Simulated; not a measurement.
# Pb2Ti2O6, PBE +U: a self-consistent calculation at fixed positions

Program: an electronic-structure code (development build), plane waves with its own PAW datasets. The cell matches entry 9011192 of the Crystallography Open Database, at 1.020 times its volume per atom.

## Input

Lengths are in Å, energies in eV and positions fractional. Keys for the starting density, mixing and convergence are left out.

```yaml
crystal:
  lattice:
    - [3.93063082, 3.93063082, 0.0]
    - [3.93063082, -3.93063082, 0.0]
    - [0.0, 0.0, 4.18327828]
  atoms:
    - { symbol: Pb, position: [0.0, 0.0, 0.0] }
    - { symbol: Pb, position: [0.5, 0.5, 0.0] }
    - { symbol: Ti, position: [0.0, 0.5, 0.539] }
    - { symbol: Ti, position: [0.5, 0.0, 0.539] }
    - { symbol: O, position: [0.0, 0.5, 0.114] }
    - { symbol: O, position: [0.5, 0.0, 0.114] }
    - { symbol: O, position: [0.25, 0.25, 0.617] }
    - { symbol: O, position: [0.75, 0.75, 0.617] }
    - { symbol: O, position: [0.25, 0.75, 0.617] }
    - { symbol: O, position: [0.75, 0.25, 0.617] }
kpoints:
  mp_grid: { grid: [3, 3, 4], shift: [0.0, 0.0, 0.5] }
magnetization:
  spin_polarized: true
scf:
  occupations: { method: fermi_dirac }
hamiltonian:
  pseudopotentials: { kind: paw }
  xc: pbe
  hubbard: { projectors: atomic, sites: [{ species: Ti, l: d, u_eff: 5.83 }] }
basis:
  ecutwfc: 420
```

## Result

- Free energy: -32211.8003 eV per cell, -3221.1800 eV per atom (its zero depends on the PAW datasets)
- Energy extrapolated to zero smearing: -32211.8003 eV per cell
- Valence electrons: 88
- k-points at the start of the run: 6
- Spin: collinear, with every site's spin moment under 0.01 μB

Electrons near each atom are the smooth valence density's integral over a sphere (radii in Å: Pb 1.40, Ti 1.40, O 0.95). The spheres may overlap, only waves up to 11 Å⁻¹ are summed, and the values aren't ionic charges.

| Atom | Electrons |
|---|---|
| Pb 1 | 11.82 |
| Pb 2 | 11.82 |
| Ti 3 | 11.84 |
| Ti 4 | 11.84 |
| O 5 | 5.70 |
| O 6 | 5.70 |
| O 7 | 5.71 |
| O 8 | 5.71 |
| O 9 | 5.71 |
| O 10 | 5.71 |

Long-wave Fourier components of the smooth valence density, as its integral over the cell times exp(-iG·r), in electrons:

| h k l | d, Å | Re | Im |
|---|---|---|---|
| 0 0 1 | 4.183 | -5.28 | 11.3 |
| 1 1 0 | 3.931 | -8.56 | 0.00 |
| 1 -1 0 | 3.931 | -8.56 | 0.00 |
| 1 1 1 | 2.865 | 20.9 | 2.42 |
| 1 1 -1 | 2.865 | 20.9 | -2.42 |
| 1 -1 1 | 2.865 | 20.9 | 2.42 |
| 1 -1 -1 | 2.865 | 20.9 | -2.42 |
| 0 2 0 | 2.779 | 18.5 | 0.00 |
| 2 0 0 | 2.779 | 18.5 | 0.00 |
| 0 2 1 | 2.315 | 16.2 | -11.9 |
| 0 2 -1 | 2.315 | 16.2 | 11.9 |
| 2 0 1 | 2.315 | 16.2 | -11.9 |
| 2 0 -1 | 2.315 | 16.2 | 11.9 |
| 0 0 2 | 2.092 | 20.3 | -24.1 |

This state isn't known to be the ground state.
